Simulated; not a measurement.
# H2O4In2Ag2La2Sb4, LDA: a self-consistent calculation at fixed positions

Program: an electronic-structure code (development build), plane waves with its own PAW datasets. The cell is a stack of two films. It was generated, and needn't be a real material.

## Input

Lengths are in Å, energies in eV and positions fractional. Keys for the starting density, mixing and convergence are left out.

```yaml
crystal:
  lattice:
    - [4.59855, 0.008354, 0.001163]
    - [-0.00901, -4.968974, 0.023952]
    - [0.003491, -0.066669, 13.783956]
  atoms:
    - { symbol: H, position: [0.824267, 0.126227, 0.2004] }
    - { symbol: H, position: [0.400689, 0.625673, 0.069571] }
    - { symbol: O, position: [0.627882, 0.250466, 0.205522] }
    - { symbol: O, position: [0.573579, 0.720743, 0.069772] }
    - { symbol: O, position: [0.091733, 0.973155, 0.210756] }
    - { symbol: O, position: [0.118901, 0.484319, 0.072777] }
    - { symbol: In, position: [0.866474, 0.584875, 0.214568] }
    - { symbol: In, position: [0.341042, 0.113294, 0.06402] }
    - { symbol: Ag, position: [0.815139, 0.764606, 0.370689] }
    - { symbol: Ag, position: [0.318335, 0.289054, 0.359791] }
    - { symbol: La, position: [0.337875, 0.796576, 0.912181] }
    - { symbol: La, position: [0.80929, 0.298993, 0.538755] }
    - { symbol: Sb, position: [0.34324, 0.783496, 0.599146] }
    - { symbol: Sb, position: [0.823524, 0.294667, 0.850137] }
    - { symbol: Sb, position: [0.816309, 0.78837, 0.724132] }
    - { symbol: Sb, position: [0.31505, 0.276503, 0.725946] }
kpoints:
  mp_grid: { grid: [4, 4, 2], shift: [0.5, 0.5, 0.5] }
magnetization:
  spin_polarized: false
scf:
  occupations: { method: fermi_dirac }
  lower_state_search: "off"
hamiltonian:
  pseudopotentials: { kind: paw }
  xc: lda
basis:
  ecutwfc: 420
```

## Result

- Free energy: -65573.8777 eV per cell, -4098.3674 eV per atom (its zero depends on the PAW datasets)
- Energy extrapolated to zero smearing: -65573.7380 eV per cell
- Valence electrons: 172
- k-points at the start of the run: 16
- Spin: not polarised

Electrons near each atom are the smooth valence density's integral over a sphere (radii in Å: H 0.66, O 0.95, In 1.40, Ag 1.40, La 1.40, Sb 1.40). The spheres may overlap, only waves up to 11 Å⁻¹ are summed, and the values aren't ionic charges.

| Atom | Electrons |
|---|---|
| H 1 | 0.84 |
| H 2 | 1.26 |
| O 3 | 5.71 |
| O 4 | 5.83 |
| O 5 | 5.50 |
| O 6 | 5.56 |
| In 7 | 11.69 |
| In 8 | 11.58 |
| Ag 9 | 18.07 |
| Ag 10 | 17.85 |
| La 11 | 8.31 |
| La 12 | 8.16 |
| Sb 13 | 13.17 |
| Sb 14 | 13.17 |
| Sb 15 | 13.23 |
| Sb 16 | 13.22 |

Long-wave Fourier components of the smooth valence density, as its integral over the cell times exp(-iG·r), in electrons:

| h k l | d, Å | Re | Im |
|---|---|---|---|
| 0 0 1 | 13.784 | -4.32 | -6.13 |
| 0 0 2 | 6.892 | -22.9 | 1.08 |
| 0 1 0 | 4.969 | -4.65 | -0.70 |
| 0 1 1 | 4.689 | 1.72 | -1.82 |
| 0 1 -1 | 4.660 | 1.25 | -11.6 |
| 1 0 0 | 4.598 | -1.71 | 0.14 |
| 0 0 3 | 4.595 | 15.1 | -17.2 |
| 1 0 1 | 4.363 | 0.91 | -9.61 |
| 1 0 -1 | 4.362 | -4.51 | 0.48 |
| 0 1 2 | 4.049 | 14.5 | 0.78 |
| 0 1 -2 | 4.012 | -6.99 | 9.36 |
| 1 0 2 | 3.826 | -26.4 | -7.11 |
| 1 0 -2 | 3.824 | 0.67 | -22.3 |
| 0 0 4 | 3.446 | -18.9 | -9.95 |

This state isn't known to be the ground state.
